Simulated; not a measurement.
# F6Na2Ni2, r2SCAN: a self-consistent calculation at fixed positions

Program: an electronic-structure code (development build), plane waves with its own PAW datasets. The cell is a slab in vacuum. It was generated, and needn't be a real material.

## Input

Lengths are in Å, energies in eV and positions fractional. Keys for the starting density, mixing and convergence are left out.

```yaml
crystal:
  lattice:
    - [3.09922, 0.0, 0.0]
    - [-1.556593, -9.262287, 0.0]
    - [0.0, 0.0, 20.64059633]
  atoms:
    - { symbol: F, position: [0.833966, 0.969795, 0.55456238] }
    - { symbol: F, position: [0.606928, 0.558027, 0.58819019] }
    - { symbol: F, position: [0.347553, 0.996198, 0.43281087] }
    - { symbol: F, position: [0.55357, 0.495495, 0.42585345] }
    - { symbol: F, position: [0.444185, 0.221174, 0.50781773] }
    - { symbol: F, position: [0.199815, 0.728462, 0.51133329] }
    - { symbol: Na, position: [0.729316, 0.769216, 0.41180981] }
    - { symbol: Na, position: [0.049936, 0.436269, 0.52126347] }
    - { symbol: Ni, position: [0.873765, 0.101299, 0.4661607], spin: 2.0 }
    - { symbol: Ni, position: [0.740921, 0.760925, 0.56969999], spin: 2.0 }
kpoints:
  mp_grid: { grid: [6, 2, 1], shift: [0.0, 0.5, 0.0] }
magnetization:
  spin_polarized: true
scf:
  occupations: { method: fermi_dirac }
hamiltonian:
  pseudopotentials: { kind: paw }
  xc: r2scan
efield:
  axis: 3
  dipole_correction: true
basis:
  ecutwfc: 500
```

## Result

- Free energy: -19529.0875 eV per cell, -1952.9088 eV per atom (its zero depends on the PAW datasets)
- Energy extrapolated to zero smearing: -19529.0706 eV per cell
- Valence electrons: 96
- k-points at the start of the run: 6
- Spin: collinear
- Total spin moment of the cell: about 4.0 μB

Electrons near each atom are the smooth valence density's integral over a sphere (radii in Å: F 0.96, Na 1.40, Ni 1.38). The spheres may overlap, only waves up to 11 Å⁻¹ are summed, and the values aren't ionic charges. The spin moments are the program's own, from other spheres that don't overlap.

| Atom | Electrons | Spin moment, μB |
|---|---|---|
| F 1 | 6.69 | 0.08 |
| F 2 | 6.71 | 0.04 |
| F 3 | 6.76 | 0.06 |
| F 4 | 6.64 | 0.03 |
| F 5 | 6.70 | 0.08 |
| F 6 | 6.73 | 0.12 |
| Na 7 | 8.12 | 0.00 |
| Na 8 | 8.22 | 0.00 |
| Ni 9 | 17.26 | 1.65 |
| Ni 10 | 17.45 | 1.61 |

Long-wave Fourier components of the smooth valence density, as the integral over the cell of the density times exp(-iG·r), in electrons:

| h k l | d, Å | Re | Im |
|---|---|---|---|
| 0 0 1 | 20.641 | -89.1 | 1.23 |
| 0 0 2 | 10.320 | 70.1 | -2.28 |
| 0 1 0 | 9.262 | 8.46 | 15.6 |
| 0 1 1 | 8.450 | -15.2 | -17.2 |
| 0 1 -1 | 8.450 | -2.22 | -7.90 |
| 0 1 2 | 6.893 | 21.2 | 12.7 |
| 0 1 -2 | 6.893 | -2.94 | -3.99 |
| 0 0 3 | 6.880 | -44.0 | 3.00 |
| 0 1 3 | 5.523 | -25.1 | -4.03 |
| 0 1 -3 | 5.523 | 6.99 | 17.0 |
| 0 0 4 | 5.160 | 17.1 | -3.32 |
| 0 2 0 | 4.631 | -0.80 | -10.7 |
| 0 2 1 | 4.519 | -0.86 | 5.72 |
| 0 2 -1 | 4.519 | 2.52 | 15.0 |

This state isn't known to be the ground state.
